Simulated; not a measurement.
# RhAs, PBEsol: a self-consistent calculation at fixed positions

Program: an electronic-structure code (development build), plane waves with its own PAW datasets. The cell is a known structure type with other elements put in, at an estimated volume. It was generated, and needn't be a real material.

## Input

Lengths are in Å, energies in eV and positions fractional. Keys for the starting density, mixing and convergence are left out.

```yaml
crystal:
  lattice:
    - [0.0, 2.617827, 2.617827]
    - [2.617827, 0.0, 2.617827]
    - [2.617827, 2.617827, 0.0]
  atoms:
    - { symbol: Rh, position: [0.0, 0.0, 0.0] }
    - { symbol: As, position: [0.25, 0.25, 0.25] }
kpoints:
  mp_grid: { grid: [6, 6, 6], shift: [0.0, 0.0, 0.0] }
magnetization:
  spin_polarized: false
scf:
  occupations: { method: fermi_dirac }
  lower_state_search: "off"
hamiltonian:
  pseudopotentials: { kind: paw }
  xc: pbesol
basis:
  ecutwfc: 420
```

## Result

- Free energy: -11151.7688 eV per cell, -5575.8844 eV per atom (its zero depends on the PAW datasets)
- Energy extrapolated to zero smearing: -11151.7527 eV per cell
- Valence electrons: 32
- k-points at the start of the run: 16
- Spin: not polarised

Electrons near each atom are the smooth valence density's integral over a sphere (radii in Å: Rh 1.40, As 1.40). The spheres may overlap, only waves up to 11 Å⁻¹ are summed, and the values aren't ionic charges.

| Atom | Electrons |
|---|---|
| Rh 1 | 16.77 |
| As 2 | 14.87 |

Long-wave Fourier components of the smooth valence density, as the integral over the cell of the density times exp(-iG·r), in electrons:

| h k l | d, Å | Re | Im |
|---|---|---|---|
| 0 0 1 | 3.023 | 10.8 | -10.1 |
| 0 1 0 | 3.023 | 10.8 | -10.1 |
| 1 0 0 | 3.023 | 10.8 | -10.1 |
| 1 1 1 | 3.023 | 10.8 | 10.1 |
| 0 1 1 | 2.618 | 0.32 | 0.00 |
| 1 0 1 | 2.618 | 0.32 | 0.00 |
| 1 1 0 | 2.618 | 0.32 | 0.00 |
| 0 1 -1 | 1.851 | 12.5 | 0.00 |
| 1 0 -1 | 1.851 | 12.5 | 0.00 |
| 1 1 2 | 1.851 | 12.5 | 0.00 |
| 1 2 1 | 1.851 | 12.5 | 0.00 |
| 1 -1 0 | 1.851 | 12.5 | 0.00 |
| 2 1 1 | 1.851 | 12.5 | 0.00 |
| 0 1 2 | 1.579 | 4.24 | 5.39 |

This state isn't known to be the ground state.
